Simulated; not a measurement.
# Cu2Rh4Se8, a composed functional: a self-consistent calculation at fixed positions

Program: an electronic-structure code (development build), plane waves with its own PAW datasets. The cell is a known structure type with other elements put in, at an estimated volume. It was generated, and needn't be a real material.

## Input

Lengths are in Å, energies in eV and positions fractional. Keys for the starting density, mixing and convergence are left out.

```yaml
crystal:
  lattice:
    - [0.0, 5.077412, 5.077412]
    - [5.077412, 0.0, 5.077412]
    - [5.077412, 5.077412, 0.0]
  atoms:
    - { symbol: Cu, position: [0.0, 0.0, 0.0] }
    - { symbol: Cu, position: [0.25, 0.25, 0.25] }
    - { symbol: Rh, position: [0.625, 0.625, 0.625] }
    - { symbol: Rh, position: [0.125, 0.625, 0.625] }
    - { symbol: Rh, position: [0.625, 0.625, 0.125] }
    - { symbol: Rh, position: [0.625, 0.125, 0.625] }
    - { symbol: Se, position: [0.384, 0.384, 0.384] }
    - { symbol: Se, position: [0.402, 0.866, 0.866] }
    - { symbol: Se, position: [0.384, 0.384, 0.848] }
    - { symbol: Se, position: [0.866, 0.402, 0.866] }
    - { symbol: Se, position: [0.848, 0.384, 0.384] }
    - { symbol: Se, position: [0.866, 0.866, 0.866] }
    - { symbol: Se, position: [0.384, 0.848, 0.384] }
    - { symbol: Se, position: [0.866, 0.866, 0.402] }
kpoints:
  mp_grid: { grid: [3, 3, 3], shift: [0.0, 0.0, 0.0] }
magnetization:
  spin_polarized: false
scf:
  occupations: { method: fermi_dirac, width: 0.0492 }
  lower_state_search: "off"
hamiltonian:
  pseudopotentials: { kind: paw }
  xc: { exchange: { slater: 0.26, rpbe: 0.74 }, correlation: lyp }
basis:
  ecutwfc: 420
```

## Result

- Free energy: -82180.2831 eV per cell, -5870.0202 eV per atom (its zero depends on the PAW datasets)
- Energy extrapolated to zero smearing: -82180.2422 eV per cell
- Valence electrons: 234
- k-points at the start of the run: 4
- Spin: not polarised

Electrons near each atom are the smooth valence density's integral over a sphere (radii in Å: Cu 1.40, Rh 1.40, Se 1.40). The spheres may overlap, only waves up to 11 Å⁻¹ are summed, and the values aren't ionic charges.

| Atom | Electrons |
|---|---|
| Cu 1 | 18.82 |
| Cu 2 | 18.82 |
| Rh 3 | 16.60 |
| Rh 4 | 16.60 |
| Rh 5 | 16.60 |
| Rh 6 | 16.60 |
| Se 7 | 15.26 |
| Se 8 | 15.26 |
| Se 9 | 15.26 |
| Se 10 | 15.26 |
| Se 11 | 15.26 |
| Se 12 | 15.26 |
| Se 13 | 15.26 |
| Se 14 | 15.26 |

Long-wave Fourier components of the smooth valence density, as its integral over the cell times exp(-iG·r), in electrons:

| h k l | d, Å | Re | Im |
|---|---|---|---|
| 0 0 1 | 5.863 | -10.3 | 10.3 |
| 0 1 0 | 5.863 | -10.3 | 10.3 |
| 1 0 0 | 5.863 | -10.3 | 10.3 |
| 1 1 1 | 5.863 | -10.3 | -10.3 |
| 0 1 -1 | 3.590 | 32.4 | 0.00 |
| 1 0 -1 | 3.590 | 32.4 | 0.00 |
| 1 1 2 | 3.590 | 32.4 | 0.00 |
| 1 -1 0 | 3.590 | 32.4 | 0.00 |
| 1 2 1 | 3.590 | 32.4 | 0.00 |
| 2 1 1 | 3.590 | 32.4 | 0.00 |
| 0 1 2 | 3.062 | 28.3 | 28.3 |
| 0 2 1 | 3.062 | 28.3 | 28.3 |
| 1 0 2 | 3.062 | 28.3 | 28.3 |
| 1 1 -1 | 3.062 | 28.3 | -28.3 |

This state isn't known to be the ground state.
